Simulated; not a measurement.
# Li4FeSi2O8, PBE: a self-consistent calculation at fixed positions

Program: an electronic-structure code (development build), plane waves with its own PAW datasets. The cell is a crystal's, with a point defect. It was generated, and needn't be a real material.

## Input

Lengths are in Å, energies in eV and positions fractional. Keys for the starting density, mixing and convergence are left out.

```yaml
crystal:
  lattice:
    - [6.15316, 0.003949, -0.001177]
    - [0.003366, 5.304517, -0.022985]
    - [-0.000932, -0.021356, 4.892501]
  atoms:
    - { symbol: Li, position: [0.232911, 0.343747, 0.032642] }
    - { symbol: Li, position: [0.251954, 0.669281, 0.512664] }
    - { symbol: Li, position: [0.771948, 0.302412, 0.012911] }
    - { symbol: Li, position: [0.74667, 0.642399, 0.483037] }
    - { symbol: Fe, position: [0.987988, 0.198288, 0.541273] }
    - { symbol: Si, position: [0.99019, 0.813186, 0.990729] }
    - { symbol: Si, position: [0.494032, 0.163254, 0.486486] }
    - { symbol: O, position: [0.235889, 0.674883, 0.914413] }
    - { symbol: O, position: [0.2627, 0.347166, 0.363442] }
    - { symbol: O, position: [0.804366, 0.7029, 0.885248] }
    - { symbol: O, position: [0.693655, 0.307861, 0.36119] }
    - { symbol: O, position: [0.002038, 0.107584, 0.882098] }
    - { symbol: O, position: [0.491437, 0.886987, 0.424301] }
    - { symbol: O, position: [0.512846, 0.187931, 0.823231] }
    - { symbol: O, position: [0.011656, 0.834287, 0.375444] }
kpoints:
  mp_grid: { grid: [3, 4, 4], shift: [0.5, 0.0, 0.0] }
magnetization:
  spin_polarized: true
scf:
  occupations: { method: fermi_dirac }
hamiltonian:
  pseudopotentials: { kind: paw }
  xc: pbe
total_charge: -1
basis:
  ecutwfc: 420
```

## Result

- Free energy: -11112.9405 eV per cell, -740.8627 eV per atom (its zero depends on the PAW datasets)
- Energy extrapolated to zero smearing: -11112.8791 eV per cell
- Valence electrons: 85
- k-points at the start of the run: 26
- Spin: collinear
- Total spin moment of the cell: about 5.0 μB

Electrons near each atom are the smooth valence density's integral over a sphere (radii in Å: Li 1.40, Fe 1.40, Si 1.40, O 0.95). The spheres may overlap, only waves up to 11 Å⁻¹ are summed, and the values aren't ionic charges. The spin moments are the program's own, from other spheres that don't overlap.

| Atom | Electrons | Spin moment, μB |
|---|---|---|
| Li 1 | 4.60 | 0.00 |
| Li 2 | 4.17 | 0.00 |
| Li 3 | 4.13 | 0.00 |
| Li 4 | 3.56 | 0.00 |
| Fe 5 | 15.92 | 3.21 |
| Si 6 | 7.49 | 0.00 |
| Si 7 | 7.52 | 0.00 |
| O 8 | 5.74 | 0.07 |
| O 9 | 5.78 | 0.13 |
| O 10 | 6.02 | 0.02 |
| O 11 | 5.92 | 0.09 |
| O 12 | 5.95 | 0.17 |
| O 13 | 5.91 | 0.07 |
| O 14 | 5.76 | 0.12 |
| O 15 | 5.70 | 0.19 |

Long-wave Fourier components of the smooth valence density, as its integral over the cell times exp(-iG·r), in electrons:

| h k l | d, Å | Re | Im |
|---|---|---|---|
| 1 0 0 | 6.153 | 14.5 | 0.06 |
| 0 1 0 | 5.304 | 6.07 | -12.7 |
| 0 0 1 | 4.892 | -13.6 | 3.17 |
| 1 1 0 | 4.020 | 6.77 | -0.31 |
| 1 -1 0 | 4.015 | 2.09 | 5.23 |
| 1 0 -1 | 3.830 | -1.22 | -4.61 |
| 1 0 1 | 3.829 | -4.48 | 3.43 |
| 0 1 -1 | 3.612 | -6.09 | 6.16 |
| 0 1 1 | 3.581 | -4.10 | 13.0 |
| 1 1 -1 | 3.116 | -3.81 | 10.4 |
| 1 -1 1 | 3.113 | -1.89 | -8.13 |
| 1 1 1 | 3.096 | 1.24 | 11.5 |
| 1 -1 -1 | 3.094 | 2.53 | -10.3 |
| 2 0 0 | 3.077 | 7.75 | 0.75 |

This state isn't known to be the ground state.
